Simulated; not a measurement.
# CdMo2, a composed functional: a self-consistent calculation at fixed positions

Program: an electronic-structure code (development build), plane waves with its own PAW datasets. The cell is a known structure type with other elements put in, at an estimated volume. It was generated, and needn't be a real material.

## Input

Lengths are in Å, energies in eV and positions fractional. Keys for the starting density, mixing and convergence are left out.

```yaml
crystal:
  lattice:
    - [0.0, 2.838307, 2.838307]
    - [2.838307, 0.0, 2.838307]
    - [2.838307, 2.838307, 0.0]
  atoms:
    - { symbol: Cd, position: [0.0, 0.0, 0.0] }
    - { symbol: Mo, position: [0.25, 0.25, 0.25], spin: 2.0 }
    - { symbol: Mo, position: [0.75, 0.75, 0.75], spin: 2.0 }
kpoints:
  mp_grid: { grid: [3, 3, 3], shift: [0, 0, 0] }
magnetization:
  spin_polarized: true
scf:
  occupations: { method: fermi_dirac }
hamiltonian:
  pseudopotentials: { kind: paw }
  xc:
    exchange: pbe
    correlation: pbe
    exx: { coeff: 0.399, omega: 0.278 }
basis:
  ecutwfc: 420
```

## Result

- Free energy: -18171.1524 eV per cell, -6057.0508 eV per atom (its zero depends on the PAW datasets)
- Energy extrapolated to zero smearing: -18171.1206 eV per cell
- Valence electrons: 48
- Spin: collinear
- Total spin moment of the cell: about 0.0 μB

Electrons near each atom are the smooth valence density's integral over a sphere (radii in Å: Cd 1.40, Mo 1.40). The spheres may overlap, only waves up to 11 Å⁻¹ are summed, and the values aren't ionic charges. The spin moments are the program's own, from other spheres that don't overlap.

| Atom | Electrons | Spin moment, μB |
|---|---|---|
| Cd 1 | 20.22 | 0.00 |
| Mo 2 | 13.04 | 0.59 |
| Mo 3 | 13.04 | -0.59 |

Long-wave Fourier components of the smooth valence density, as its integral over the cell times exp(-iG·r), in electrons:

| h k l | d, Å | Re | Im |
|---|---|---|---|
| 0 1 0 | 3.277 | 14.2 | 0.00 |
| 1 0 0 | 3.277 | 14.2 | 0.00 |
| 1 1 1 | 3.277 | 14.2 | 0.00 |
| 0 0 1 | 3.277 | 14.2 | 0.00 |
| 0 1 1 | 2.838 | -1.49 | 0.00 |
| 1 0 1 | 2.838 | -1.49 | 0.00 |
| 1 1 0 | 2.838 | -1.49 | 0.00 |
| 0 1 -1 | 2.007 | 17.8 | 0.00 |
| 1 0 -1 | 2.007 | 17.8 | 0.00 |
| 1 1 2 | 2.007 | 17.8 | 0.00 |
| 1 2 1 | 2.007 | 17.8 | 0.00 |
| 1 -1 0 | 2.007 | 17.8 | 0.00 |
| 2 1 1 | 2.007 | 17.8 | 0.00 |
| 0 2 1 | 1.712 | 7.25 | 0.00 |

This state isn't known to be the ground state.
